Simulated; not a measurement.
# Tm2Au2O4, r2SCAN: a self-consistent calculation at fixed positions

Program: an electronic-structure code (development build), plane waves with its own PAW datasets. The cell is a known structure type with other elements put in, then strained and with its atoms displaced. It was generated, and needn't be a real material.

## Input

Lengths are in Å, energies in eV and positions fractional. Keys for the starting density, mixing and convergence are left out.

```yaml
crystal:
  lattice:
    - [3.978442, -0.03053, -0.002243]
    - [2.033787, -5.8502, -0.00348]
    - [0.003274, -0.002358, -5.746168]
  atoms:
    - { symbol: Tm, position: [0.32178, 0.379689, 0.749904] }
    - { symbol: Tm, position: [0.687882, 0.626591, 0.258361] }
    - { symbol: Au, position: [0.982102, 0.033586, 0.751571] }
    - { symbol: Au, position: [0.029435, 0.966748, 0.24902] }
    - { symbol: O, position: [0.111098, 0.756721, 0.995732] }
    - { symbol: O, position: [0.872802, 0.236826, 0.506125] }
    - { symbol: O, position: [0.883665, 0.227975, 0.991574] }
    - { symbol: O, position: [0.109245, 0.779436, 0.509911] }
kpoints:
  mp_grid: { grid: [5, 3, 3], shift: [0.0, 0.5, 0.0] }
magnetization:
  spin_polarized: false
scf:
  occupations: { method: gaussian, width: 0.0674 }
  lower_state_search: standard
hamiltonian:
  pseudopotentials: { kind: paw }
  xc: r2scan
basis:
  ecutwfc: 500
```

## Result

- Free energy: -54440.6120 eV per cell, -6805.0765 eV per atom (its zero depends on the PAW datasets)
- Energy extrapolated to zero smearing: -54440.5642 eV per cell
- Valence electrons: 108
- k-points at the start of the run: 23
- Spin: not polarised

Electrons near each atom are the smooth valence density's integral over a sphere (radii in Å: Tm 1.40, Au 1.40, O 0.95). The spheres may overlap, only waves up to 11 Å⁻¹ are summed, and the values aren't ionic charges.

| Atom | Electrons |
|---|---|
| Tm 1 | 20.88 |
| Tm 2 | 20.87 |
| Au 3 | 18.91 |
| Au 4 | 18.65 |
| O 5 | 5.74 |
| O 6 | 5.78 |
| O 7 | 5.84 |
| O 8 | 5.81 |

Long-wave Fourier components of the smooth valence density, as its integral over the cell times exp(-iG·r), in electrons:

| h k l | d, Å | Re | Im |
|---|---|---|---|
| 0 1 0 | 5.834 | 5.74 | 0.53 |
| 0 0 1 | 5.746 | -0.79 | 1.00 |
| 0 1 1 | 4.096 | 32.1 | -1.03 |
| 0 1 -1 | 4.092 | -31.1 | -0.03 |
| 1 1 0 | 3.783 | 30.1 | 0.12 |
| 1 0 0 | 3.748 | 27.5 | -0.02 |
| 1 1 1 | 3.162 | -29.0 | 3.21 |
| 1 1 -1 | 3.158 | 29.2 | -0.84 |
| 1 0 1 | 3.140 | 26.8 | -1.29 |
| 1 0 -1 | 3.138 | -25.3 | -0.85 |
| 0 2 0 | 2.917 | 4.10 | -0.02 |
| 0 0 2 | 2.873 | -36.1 | 1.52 |
| 1 2 0 | 2.803 | 38.5 | -3.12 |
| 1 -1 0 | 2.760 | 38.3 | -1.42 |

This state isn't known to be the ground state.
